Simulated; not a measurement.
# Pd4Pb2HgBi, LDA: a self-consistent calculation at fixed positions

Program: an electronic-structure code (development build), plane waves with its own PAW datasets. The cell is a crystal's, with a point defect. It was generated, and needn't be a real material.

## Input

Lengths are in Å, energies in eV and positions fractional. Keys for the starting density, mixing and convergence are left out.

```yaml
crystal:
  lattice:
    - [3.649586, 4.412524, 0.046892]
    - [3.658137, -4.419591, 0.013453]
    - [-1.824667, -0.018682, -5.404226]
  atoms:
    - { symbol: Pd, position: [0.029146, 0.967444, 0.494932] }
    - { symbol: Pd, position: [0.610435, 0.583653, 0.542824] }
    - { symbol: Pd, position: [0.178349, 0.644168, 0.149187] }
    - { symbol: Pd, position: [0.641048, 0.17739, 0.096168] }
    - { symbol: Pb, position: [0.150693, 0.157717, 0.029059] }
    - { symbol: Pb, position: [0.688755, 0.644864, 0.039913] }
    - { symbol: Hg, position: [0.509116, 0.060705, 0.594362] }
    - { symbol: Bi, position: [0.029975, 0.501292, 0.567532] }
kpoints:
  mp_grid: { grid: [4, 4, 4], shift: [0.0, 0.0, 0.0] }
magnetization:
  spin_polarized: false
scf:
  occupations: { method: gaussian, width: 0.2759 }
  lower_state_search: "off"
hamiltonian:
  pseudopotentials: { kind: paw }
  xc: lda
basis:
  ecutwfc: 420
```

## Result

- Free energy: -76191.8148 eV per cell, -9523.9769 eV per atom (its zero depends on the PAW datasets)
- Energy extrapolated to zero smearing: -76191.7541 eV per cell
- Valence electrons: 135
- k-points at the start of the run: 36
- Spin: not polarised

Electrons near each atom are the smooth valence density's integral over a sphere (radii in Å: Pd 1.40, Pb 1.40, Hg 1.40, Bi 1.40). The spheres may overlap, only waves up to 11 Å⁻¹ are summed, and the values aren't ionic charges.

| Atom | Electrons |
|---|---|
| Pd 1 | 17.28 |
| Pd 2 | 17.30 |
| Pd 3 | 17.26 |
| Pd 4 | 17.24 |
| Pb 5 | 12.03 |
| Pb 6 | 12.09 |
| Hg 7 | 18.59 |
| Bi 8 | 12.88 |

Long-wave Fourier components of the smooth valence density, as its integral over the cell times exp(-iG·r), in electrons:

| h k l | d, Å | Re | Im |
|---|---|---|---|
| 0 1 0 | 5.451 | 2.18 | 2.49 |
| 1 0 0 | 5.428 | -2.69 | 5.23 |
| 0 0 1 | 5.389 | -11.7 | -8.12 |
| 1 0 -1 | 4.453 | 3.81 | 5.24 |
| 0 1 -1 | 4.437 | -8.76 | -13.9 |
| 1 -1 0 | 4.416 | -6.32 | -13.6 |
| 1 1 -1 | 3.469 | -9.95 | 22.3 |
| 1 1 0 | 3.452 | -0.44 | 3.80 |
| 1 -1 -1 | 3.428 | -8.93 | 0.80 |
| 0 1 1 | 3.422 | -1.69 | -4.83 |
| 1 0 1 | 3.404 | -6.25 | -9.58 |
| 1 -1 1 | 3.403 | -4.42 | 12.1 |
| 2 0 -1 | 2.729 | -29.1 | -24.3 |
| 0 2 -1 | 2.727 | -30.5 | -29.4 |

This state isn't known to be the ground state.
